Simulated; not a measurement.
# H4Th2, PBE0: a self-consistent calculation at fixed positions

Program: an electronic-structure code (development build), plane waves with its own PAW datasets. The cell is a known structure type with other elements put in, at an estimated volume. It was generated, and needn't be a real material.

## Input

Lengths are in Å, energies in eV and positions fractional. Keys for the starting density, mixing and convergence are left out.

```yaml
crystal:
  lattice:
    - [0.0, 3.492379, 3.492379]
    - [3.492379, 0.0, 3.492379]
    - [3.492379, 3.492379, 0.0]
  atoms:
    - { symbol: H, position: [0.625, 0.625, 0.625] }
    - { symbol: H, position: [0.125, 0.625, 0.625] }
    - { symbol: H, position: [0.625, 0.625, 0.125] }
    - { symbol: H, position: [0.625, 0.125, 0.625] }
    - { symbol: Th, position: [0.0, 0.0, 0.0] }
    - { symbol: Th, position: [0.25, 0.25, 0.25] }
kpoints:
  mp_grid: { grid: [3, 3, 3], shift: [0, 0, 0] }
magnetization:
  spin_polarized: false
scf:
  occupations: { method: fermi_dirac }
hamiltonian:
  pseudopotentials: { kind: paw }
  xc: pbe0
basis:
  ecutwfc: 420
```

## Result

The hybrid ran on the mesh above. Its free energy and density were then corrected to a 5×5×5 mesh, by adding the change that a PBE run showed between the two meshes.

- Free energy: -26522.6792 eV per cell, -4420.4465 eV per atom (its zero depends on the PAW datasets)
- Valence electrons: 28
- k-points at the start of the run: 4
- Spin: not polarised

Electrons near each atom are the smooth valence density's integral over a sphere (radii in Å: H 0.66, Th 1.40). The spheres may overlap, only waves up to 11 Å⁻¹ are summed, and the values aren't ionic charges.

| Atom | Electrons |
|---|---|
| H 1 | 0.53 |
| H 2 | 0.53 |
| H 3 | 0.53 |
| H 4 | 0.53 |
| Th 5 | 8.74 |
| Th 6 | 8.74 |

Long-wave Fourier components of the smooth valence density, as its integral over the cell times exp(-iG·r), in electrons:

| h k l | d, Å | Re | Im |
|---|---|---|---|
| 0 0 1 | 4.033 | 4.94 | -4.94 |
| 0 1 0 | 4.033 | 4.94 | -4.94 |
| 1 0 0 | 4.033 | 4.94 | -4.94 |
| 1 1 1 | 4.033 | 4.94 | 4.94 |
| 0 1 -1 | 2.470 | 4.65 | 0.00 |
| 1 0 -1 | 2.470 | 4.65 | 0.00 |
| 1 1 2 | 2.470 | 4.65 | 0.00 |
| 1 -1 0 | 2.470 | 4.65 | 0.00 |
| 1 2 1 | 2.470 | 4.65 | 0.00 |
| 2 1 1 | 2.470 | 4.65 | 0.00 |
| 0 1 2 | 2.106 | 1.84 | 1.84 |
| 0 2 1 | 2.106 | 1.84 | 1.84 |
| 1 0 2 | 2.106 | 1.84 | 1.84 |
| 1 1 -1 | 2.106 | 1.84 | -1.84 |

This state isn't known to be the ground state.
